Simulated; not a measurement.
# AlB2Lu2, a composed functional: a self-consistent calculation at fixed positions

Program: an electronic-structure code (development build), plane waves with its own PAW datasets. The cell is a known structure type with other elements put in, then strained and with its atoms displaced. It was generated, and needn't be a real material.

## Input

Lengths are in Å, energies in eV and positions fractional. Keys for the starting density, mixing and convergence are left out.

```yaml
crystal:
  lattice:
    - [3.280362, -0.001913, -0.000716]
    - [1.643811, -6.174553, -1.0e-05]
    - [0.000709, 0.000182, -3.264182]
  atoms:
    - { symbol: Al, position: [0.019597, 0.001816, 0.009303] }
    - { symbol: B, position: [0.264621, 0.552109, 0.956605] }
    - { symbol: B, position: [0.821874, 0.426081, 0.928054] }
    - { symbol: Lu, position: [0.3421, 0.279946, 0.502538] }
    - { symbol: Lu, position: [0.604581, 0.722873, 0.470148] }
kpoints:
  mp_grid: { grid: [6, 3, 6], shift: [0.5, 0.0, 0.0] }
magnetization:
  spin_polarized: false
scf:
  occupations: { method: fermi_dirac, width: 0.0834 }
  lower_state_search: "off"
hamiltonian:
  pseudopotentials: { kind: paw }
  xc: { exchange: { b88: 0.46, pbe: 0.54 }, correlation: pbesol }
basis:
  ecutwfc: 420
```

## Result

- Free energy: -30379.6148 eV per cell, -6075.9230 eV per atom (its zero depends on the PAW datasets)
- Energy extrapolated to zero smearing: -30379.5993 eV per cell
- Valence electrons: 59
- k-points at the start of the run: 54
- Spin: not polarised

Electrons near each atom are the smooth valence density's integral over a sphere (radii in Å: Al 1.40, B 1.15, Lu 1.40). The spheres may overlap, only waves up to 11 Å⁻¹ are summed, and the values aren't ionic charges.

| Atom | Electrons |
|---|---|
| Al 1 | 2.31 |
| B 2 | 3.22 |
| B 3 | 3.23 |
| Lu 4 | 23.51 |
| Lu 5 | 23.36 |

Long-wave Fourier components of the smooth valence density, as its integral over the cell times exp(-iG·r), in electrons:

| h k l | d, Å | Re | Im |
|---|---|---|---|
| 0 1 0 | 6.174 | -10.6 | -0.29 |
| 0 0 1 | 3.264 | -32.2 | -1.94 |
| 1 1 0 | 3.171 | -19.8 | -3.65 |
| 1 0 0 | 3.170 | -22.6 | -4.34 |
| 0 2 0 | 3.087 | -30.1 | 0.89 |
| 0 1 -1 | 2.886 | 0.59 | 0.62 |
| 0 1 1 | 2.885 | 7.68 | -0.36 |
| 1 2 0 | 2.567 | 26.4 | 4.31 |
| 1 -1 0 | 2.564 | 24.8 | 5.01 |
| 1 1 1 | 2.275 | 14.7 | 3.60 |
| 1 0 1 | 2.274 | 20.6 | 5.30 |
| 1 1 -1 | 2.274 | 19.2 | 1.26 |
| 1 0 -1 | 2.273 | 17.2 | 1.04 |
| 0 2 -1 | 2.243 | 28.0 | -3.08 |

This state isn't known to be the ground state.
